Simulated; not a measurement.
# TmSe2Na, r2SCAN: a self-consistent calculation at fixed positions

Program: an electronic-structure code (development build), plane waves with its own PAW datasets. The cell is a known structure type with other elements put in, at an estimated volume. It was generated, and needn't be a real material.

## Input

Lengths are in Å, energies in eV and positions fractional. Keys for the starting density, mixing and convergence are left out.

```yaml
crystal:
  lattice:
    - [4.050793, 0.0, 0.0]
    - [-2.025396, 3.508091, 0.0]
    - [-2.025396, 1.16936, 6.816109]
  atoms:
    - { symbol: Tm, position: [0.0, 0.0, 0.0] }
    - { symbol: Se, position: [0.25731, 0.74269, 0.77193] }
    - { symbol: Se, position: [0.74269, 0.25731, 0.22807] }
    - { symbol: Na, position: [0.5, 0.5, 0.5] }
kpoints:
  mp_grid: { grid: [5, 5, 3], shift: [0.5, 0.5, 0.0] }
magnetization:
  spin_polarized: false
scf:
  occupations: { method: fermi_dirac, width: 0.047 }
hamiltonian:
  pseudopotentials: { kind: paw }
  xc: r2scan
basis:
  ecutwfc: 500
```

## Result

- Free energy: -25373.7404 eV per cell, -6343.4351 eV per atom (its zero depends on the PAW datasets)
- Energy extrapolated to zero smearing: -25373.6901 eV per cell
- Valence electrons: 64
- k-points at the start of the run: 38 (the crystal's symmetry wasn't imposed)
- Spin: not polarised

Electrons near each atom are the smooth valence density's integral over a sphere (radii in Å: Tm 1.40, Se 1.40, Na 1.40). The spheres may overlap, only waves up to 11 Å⁻¹ are summed, and the values aren't ionic charges.

| Atom | Electrons |
|---|---|
| Tm 1 | 20.79 |
| Se 2 | 15.14 |
| Se 3 | 15.14 |
| Na 4 | 8.24 |

Long-wave Fourier components of the smooth valence density, as its integral over the cell times exp(-iG·r), in electrons:

| h k l | d, Å | Re | Im |
|---|---|---|---|
| 0 0 1 | 6.816 | 16.7 | 0.00 |
| 0 1 0 | 3.458 | 8.79 | 0.00 |
| 1 0 0 | 3.458 | 8.79 | 0.00 |
| 1 -1 -1 | 3.458 | 8.79 | 0.00 |
| 0 0 2 | 3.408 | 1.01 | 0.00 |
| 1 0 -1 | 3.318 | 0.26 | 0.00 |
| 0 1 1 | 3.318 | 0.28 | 0.00 |
| 1 -1 0 | 3.318 | 0.26 | 0.00 |
| 0 1 -1 | 2.893 | 43.0 | 0.00 |
| 1 0 1 | 2.893 | 42.9 | 0.00 |
| 1 -1 -2 | 2.893 | 42.9 | 0.00 |
| 1 0 -2 | 2.663 | 3.69 | 0.00 |
| 1 -1 1 | 2.663 | 3.69 | 0.00 |
| 0 1 2 | 2.663 | 3.68 | 0.00 |

This state isn't known to be the ground state.
